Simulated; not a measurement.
# Ir2Ag2F10, PBE: a self-consistent calculation at fixed positions

Program: an electronic-structure code (development build), plane waves with its own PAW datasets. The cell is a known structure type with other elements put in, at an estimated volume. It was generated, and needn't be a real material.

## Input

Lengths are in Å, energies in eV and positions fractional. Keys for the starting density, mixing and convergence are left out.

```yaml
crystal:
  lattice:
    - [3.646714, 3.824186, 0.0]
    - [3.646714, -3.824186, 0.0]
    - [3.306467, 0.0, -6.786477]
  atoms:
    - { symbol: Ir, position: [0.0, 0.0, 0.0] }
    - { symbol: Ir, position: [0.0, 0.0, 0.5] }
    - { symbol: Ag, position: [0.5, 0.5, 0.0] }
    - { symbol: Ag, position: [0.5, 0.5, 0.5] }
    - { symbol: F, position: [0.962, 0.038, 0.75] }
    - { symbol: F, position: [0.038, 0.962, 0.25] }
    - { symbol: F, position: [0.3063, 0.2803, 0.3762] }
    - { symbol: F, position: [0.7197, 0.6937, 0.1238] }
    - { symbol: F, position: [0.6937, 0.7197, 0.6238] }
    - { symbol: F, position: [0.2803, 0.3063, 0.8762] }
    - { symbol: F, position: [0.207, 0.737, 0.552] }
    - { symbol: F, position: [0.263, 0.793, 0.948] }
    - { symbol: F, position: [0.793, 0.263, 0.448] }
    - { symbol: F, position: [0.737, 0.207, 0.052] }
kpoints:
  mp_grid: { grid: [4, 4, 3], shift: [0.0, 0.0, 0.0] }
magnetization:
  spin_polarized: false
scf:
  occupations: { method: cold, width: 0.2736 }
  lower_state_search: "off"
hamiltonian:
  pseudopotentials: { kind: paw }
  xc: pbe
basis:
  ecutwfc: 420
```

## Result

- Free energy: -47122.7109 eV per cell, -3365.9079 eV per atom (its zero depends on the PAW datasets)
- Energy extrapolated to zero smearing: -47122.7096 eV per cell
- Valence electrons: 142
- k-points at the start of the run: 17
- Spin: not polarised

Electrons near each atom are the smooth valence density's integral over a sphere (radii in Å: Ir 1.40, Ag 1.40, F 0.96). The spheres may overlap, only waves up to 11 Å⁻¹ are summed, and the values aren't ionic charges.

| Atom | Electrons |
|---|---|
| Ir 1 | 17.10 |
| Ir 2 | 17.10 |
| Ag 3 | 18.17 |
| Ag 4 | 18.17 |
| F 5 | 6.84 |
| F 6 | 6.84 |
| F 7 | 6.76 |
| F 8 | 6.76 |
| F 9 | 6.76 |
| F 10 | 6.76 |
| F 11 | 6.83 |
| F 12 | 6.83 |
| F 13 | 6.83 |
| F 14 | 6.83 |

Long-wave Fourier components of the smooth valence density, as its integral over the cell times exp(-iG·r), in electrons:

| h k l | d, Å | Re | Im |
|---|---|---|---|
| 0 1 0 | 4.978 | 2.68 | 0.00 |
| 1 0 0 | 4.978 | 2.68 | 0.00 |
| 1 0 1 | 4.857 | 2.67 | 0.00 |
| 0 1 1 | 4.857 | -2.67 | 0.00 |
| 1 -1 0 | 3.824 | 63.1 | 0.00 |
| 0 1 -1 | 3.497 | 7.53 | 0.00 |
| 1 0 -1 | 3.497 | -7.53 | 0.00 |
| 0 0 2 | 3.393 | 56.1 | 0.00 |
| 0 1 2 | 3.374 | 7.19 | 0.00 |
| 1 0 2 | 3.374 | 7.19 | 0.00 |
| 1 -1 1 | 3.332 | -6.46 | 0.00 |
| 1 -1 -1 | 3.332 | 6.46 | 0.00 |
| 1 1 0 | 3.278 | 60.9 | 0.00 |
| 1 1 2 | 3.144 | 44.9 | 0.00 |

This state isn't known to be the ground state.
